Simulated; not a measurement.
# Si6Nb10, r2SCAN: a self-consistent calculation at fixed positions

Program: an electronic-structure code (development build), plane waves with its own PAW datasets. The cell matches entry 1537677 of the Crystallography Open Database, at 1.040 times its volume per atom.

## Input

Lengths are in Å, energies in eV and positions fractional. Keys for the starting density, mixing and convergence are left out.

```yaml
crystal:
  lattice:
    - [-5.07547012, 5.07547012, 2.56965307]
    - [5.07547012, -5.07547012, 2.56965307]
    - [5.07547012, 5.07547012, -2.56965307]
  atoms:
    - { symbol: Si, position: [0.67, 0.17, 0.84] }
    - { symbol: Si, position: [0.17, 0.33, 0.5] }
    - { symbol: Si, position: [0.33, 0.83, 0.16] }
    - { symbol: Si, position: [0.83, 0.67, 0.5] }
    - { symbol: Nb, position: [0.223, 0.074, 0.297] }
    - { symbol: Nb, position: [0.074, 0.777, 0.851] }
    - { symbol: Nb, position: [0.777, 0.926, 0.703] }
    - { symbol: Nb, position: [0.926, 0.223, 0.149] }
    - { symbol: Nb, position: [0.277, 0.574, 0.851] }
    - { symbol: Nb, position: [0.426, 0.277, 0.703] }
    - { symbol: Nb, position: [0.723, 0.426, 0.149] }
    - { symbol: Nb, position: [0.574, 0.723, 0.297] }
    - { symbol: Si, position: [0.25, 0.25, 0.0] }
    - { symbol: Si, position: [0.75, 0.75, 0.0] }
    - { symbol: Nb, position: [0.75, 0.25, 0.5] }
    - { symbol: Nb, position: [0.25, 0.75, 0.5] }
kpoints:
  mp_grid: { grid: [4, 4, 3], shift: [0.5, 0.5, 0.0] }
magnetization:
  spin_polarized: false
scf:
  occupations: { method: fermi_dirac }
  lower_state_search: "off"
hamiltonian:
  pseudopotentials: { kind: paw }
  xc: r2scan
basis:
  ecutwfc: 500
```

## Result

- Free energy: -49481.5164 eV per cell, -3092.5948 eV per atom (its zero depends on the PAW datasets)
- Energy extrapolated to zero smearing: -49481.3785 eV per cell
- Valence electrons: 154
- k-points at the start of the run: 16
- Spin: not polarised

Electrons near each atom are the smooth valence density's integral over a sphere (radii in Å: Si 1.40, Nb 1.40). The spheres may overlap, only waves up to 11 Å⁻¹ are summed, and the values aren't ionic charges.

| Atom | Electrons |
|---|---|
| Si 1 | 3.62 |
| Si 2 | 3.62 |
| Si 3 | 3.62 |
| Si 4 | 3.62 |
| Nb 5 | 11.36 |
| Nb 6 | 11.37 |
| Nb 7 | 11.36 |
| Nb 8 | 11.37 |
| Nb 9 | 11.37 |
| Nb 10 | 11.36 |
| Nb 11 | 11.37 |
| Nb 12 | 11.36 |
| Si 13 | 3.81 |
| Si 14 | 3.81 |
| Nb 15 | 11.53 |
| Nb 16 | 11.53 |

Long-wave Fourier components of the smooth valence density, as its integral over the cell times exp(-iG·r), in electrons:

| h k l | d, Å | Re | Im |
|---|---|---|---|
| 0 0 1 | 7.178 | -5.68 | 0.00 |
| 1 -1 0 | 7.178 | -5.68 | 0.00 |
| 1 -1 1 | 5.075 | 5.96 | 0.00 |
| 1 -1 -1 | 5.075 | 5.96 | 0.00 |
| 0 0 2 | 3.589 | -15.2 | 0.00 |
| 2 -2 0 | 3.589 | -15.2 | 0.00 |
| 0 1 1 | 3.402 | -15.4 | 0.00 |
| 0 1 -2 | 3.402 | 15.4 | 0.00 |
| 1 0 1 | 3.402 | 15.4 | 0.00 |
| 1 0 -2 | 3.402 | -15.4 | 0.00 |
| 1 -2 0 | 3.402 | 15.4 | 0.00 |
| 1 -2 1 | 3.402 | -15.4 | 0.00 |
| 2 -1 0 | 3.402 | -15.4 | 0.00 |
| 2 -1 -1 | 3.402 | 15.4 | 0.00 |

This state isn't known to be the ground state.
